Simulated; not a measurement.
# WOCl4, r2SCAN: a self-consistent calculation at fixed positions

Program: an electronic-structure code (development build), plane waves with its own PAW datasets. The cell is strained, with displaced atoms. It was generated, and needn't be a real material.

## Input

Lengths are in Å, energies in eV and positions fractional. Keys for the starting density, mixing and convergence are left out.

```yaml
crystal:
  lattice:
    - [-0.000576, 0.000858, 4.05121]
    - [4.298288, -4.298997, 2.024082]
    - [4.299117, 4.29925, -2.025305]
  atoms:
    - { symbol: W, position: [0.988505, 0.011256, 0.994041] }
    - { symbol: O, position: [0.561598, 0.011061, 0.994391] }
    - { symbol: Cl, position: [0.36465, 0.800813, 0.332682] }
    - { symbol: Cl, position: [0.154486, 0.693121, 0.798018] }
    - { symbol: Cl, position: [0.811929, 0.19659, 0.66673] }
    - { symbol: Cl, position: [0.012314, 0.318329, 0.193076] }
kpoints:
  mp_grid: { grid: [5, 3, 3], shift: [0.5, 0.0, 0.0] }
magnetization:
  spin_polarized: false
scf:
  occupations: { method: fermi_dirac }
  lower_state_search: "off"
hamiltonian:
  pseudopotentials: { kind: paw }
  xc: r2scan
basis:
  ecutwfc: 500
```

## Result

- Free energy: -15305.4655 eV per cell, -2550.9109 eV per atom (its zero depends on the PAW datasets)
- Energy extrapolated to zero smearing: -15305.4655 eV per cell
- Valence electrons: 48
- k-points at the start of the run: 23
- Spin: not polarised

Electrons near each atom are the smooth valence density's integral over a sphere (radii in Å: W 1.40, O 0.95, Cl 1.28). The spheres may overlap, only waves up to 11 Å⁻¹ are summed, and the values aren't ionic charges.

| Atom | Electrons |
|---|---|
| W 1 | 12.87 |
| O 2 | 5.78 |
| Cl 3 | 6.17 |
| Cl 4 | 6.23 |
| Cl 5 | 6.22 |
| Cl 6 | 6.26 |

Long-wave Fourier components of the smooth valence density, as the integral over the cell of the density times exp(-iG·r), in electrons:

| h k l | d, Å | Re | Im |
|---|---|---|---|
| 0 0 1 | 6.080 | 14.9 | 0.71 |
| 0 1 0 | 6.080 | 16.2 | -0.93 |
| 0 1 -1 | 4.300 | 12.2 | -2.13 |
| 0 1 1 | 4.299 | 11.3 | -0.40 |
| 1 0 0 | 3.666 | 9.62 | -0.71 |
| 1 0 -1 | 3.665 | 10.2 | -1.48 |
| 1 1 0 | 3.664 | 11.2 | -2.06 |
| 1 1 -1 | 3.664 | 11.1 | -2.47 |
| 0 0 2 | 3.040 | 2.34 | 0.56 |
| 0 2 0 | 3.040 | 0.82 | -1.38 |
| 1 -1 0 | 2.790 | -6.70 | 7.69 |
| 1 -1 -1 | 2.789 | 1.07 | 2.87 |
| 1 0 1 | 2.789 | 2.23 | 2.78 |
| 1 0 -2 | 2.789 | -6.26 | 7.65 |

This state isn't known to be the ground state.
